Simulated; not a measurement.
# Be2O2, a composed functional: a self-consistent calculation at fixed positions

Program: an electronic-structure code (development build), plane waves with its own PAW datasets. The cell is strained, with displaced atoms. It was generated, and needn't be a real material.

## Input

Lengths are in Å, energies in eV and positions fractional. Keys for the starting density, mixing and convergence are left out.

```yaml
crystal:
  lattice:
    - [2.774178, 0.013771, 0.017705]
    - [-1.375163, 2.29858, -0.002772]
    - [0.028734, 0.011394, 4.195316]
  atoms:
    - { symbol: Be, position: [0.348884, 0.6947, 0.988811] }
    - { symbol: Be, position: [0.649783, 0.321839, 0.503157] }
    - { symbol: O, position: [0.33949, 0.66752, 0.370862] }
    - { symbol: O, position: [0.667025, 0.334489, 0.880007] }
kpoints:
  mp_grid: { grid: [7, 8, 4], shift: [0.0, 0.0, 0.0] }
magnetization:
  spin_polarized: false
scf:
  occupations: { method: fermi_dirac, width: 0.1215 }
  lower_state_search: "off"
hamiltonian:
  pseudopotentials: { kind: paw }
  xc: { exchange: { rpbe: 0.87, slater: 0.13 }, correlation: lyp }
basis:
  ecutwfc: 420
```

## Result

- Free energy: -1325.0800 eV per cell, -331.2700 eV per atom (its zero depends on the PAW datasets)
- Energy extrapolated to zero smearing: -1325.0800 eV per cell
- Valence electrons: 16
- k-points at the start of the run: 114
- Spin: not polarised

Electrons near each atom are the smooth valence density's integral over a sphere (radii in Å: Be 1.31, O 0.95). The spheres may overlap, only waves up to 11 Å⁻¹ are summed, and the values aren't ionic charges.

| Atom | Electrons |
|---|---|
| Be 1 | 4.79 |
| Be 2 | 4.57 |
| O 3 | 5.97 |
| O 4 | 6.00 |

Long-wave Fourier components of the smooth valence density, as the integral over the cell of the density times exp(-iG·r), in electrons:

| h k l | d, Å | Re | Im |
|---|---|---|---|
| 0 0 1 | 4.195 | 0.20 | -0.14 |
| 1 0 0 | 2.388 | -4.32 | 0.09 |
| 1 -1 0 | 2.366 | -3.98 | 0.03 |
| 0 1 0 | 2.305 | -3.88 | 0.02 |
| 0 0 2 | 2.098 | 0.34 | 6.64 |
| 1 0 1 | 2.088 | -3.99 | 3.90 |
| 1 -1 1 | 2.069 | 3.90 | -3.81 |
| 1 0 -1 | 2.063 | 3.94 | 3.58 |
| 1 -1 -1 | 2.054 | -4.14 | -3.76 |
| 0 1 1 | 2.025 | 3.81 | -3.62 |
| 0 1 -1 | 2.016 | -3.93 | -3.67 |
| 1 0 2 | 1.587 | -0.08 | -1.94 |
| 1 -1 2 | 1.576 | -0.03 | -2.16 |
| 1 0 -2 | 1.565 | 0.03 | 2.27 |

This state isn't known to be the ground state.
